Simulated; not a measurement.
# PbP, PBE: a self-consistent calculation at fixed positions

Program: an electronic-structure code (development build), plane waves with its own PAW datasets. The cell is a known structure type with other elements put in, then strained and with its atoms displaced. It was generated, and needn't be a real material.

## Input

Lengths are in Å, energies in eV and positions fractional. Keys for the starting density, mixing and convergence are left out.

```yaml
crystal:
  lattice:
    - [-0.012283, 2.868194, 2.824275]
    - [2.856488, -0.033003, 2.844996]
    - [2.937028, 2.969454, -0.113543]
  atoms:
    - { symbol: Pb, position: [0.002631, 0.05084, 0.948674] }
    - { symbol: P, position: [0.490991, 0.479488, 0.524995] }
kpoints:
  mp_grid: { grid: [5, 5, 5], shift: [0.0, 0.5, 0.5] }
magnetization:
  spin_polarized: false
scf:
  occupations: { method: fermi_dirac }
  lower_state_search: "off"
hamiltonian:
  pseudopotentials: { kind: paw }
  xc: pbe
basis:
  ecutwfc: 420
```

## Result

- Free energy: -12661.6628 eV per cell, -6330.8314 eV per atom (its zero depends on the PAW datasets)
- Energy extrapolated to zero smearing: -12661.6435 eV per cell
- Valence electrons: 19
- k-points at the start of the run: 63
- Spin: not polarised

Electrons near each atom are the smooth valence density's integral over a sphere (radii in Å: Pb 1.40, P 1.39). The spheres may overlap, only waves up to 11 Å⁻¹ are summed, and the values aren't ionic charges.

| Atom | Electrons |
|---|---|
| Pb 1 | 11.99 |
| P 2 | 4.34 |

Long-wave Fourier components of the smooth valence density, as its integral over the cell times exp(-iG·r), in electrons:

| h k l | d, Å | Re | Im |
|---|---|---|---|
| 0 0 1 | 3.473 | 5.78 | 3.07 |
| 0 1 0 | 3.348 | 5.68 | -2.88 |
| 1 0 0 | 3.317 | 6.04 | -0.26 |
| 1 1 1 | 3.297 | 6.02 | -0.17 |
| 1 0 1 | 2.932 | 8.61 | 2.01 |
| 0 1 1 | 2.901 | 8.85 | -0.03 |
| 1 1 0 | 2.888 | 8.35 | -2.03 |
| 0 1 -1 | 2.106 | 4.15 | -2.67 |
| 1 1 2 | 2.086 | 4.78 | 1.34 |
| 1 0 -1 | 2.079 | 4.70 | -1.43 |
| 1 -1 0 | 2.040 | 4.57 | 1.29 |
| 1 2 1 | 2.016 | 4.39 | -1.36 |
| 2 1 1 | 2.012 | 4.58 | -0.11 |
| 1 0 2 | 1.803 | 2.81 | 2.08 |

This state isn't known to be the ground state.
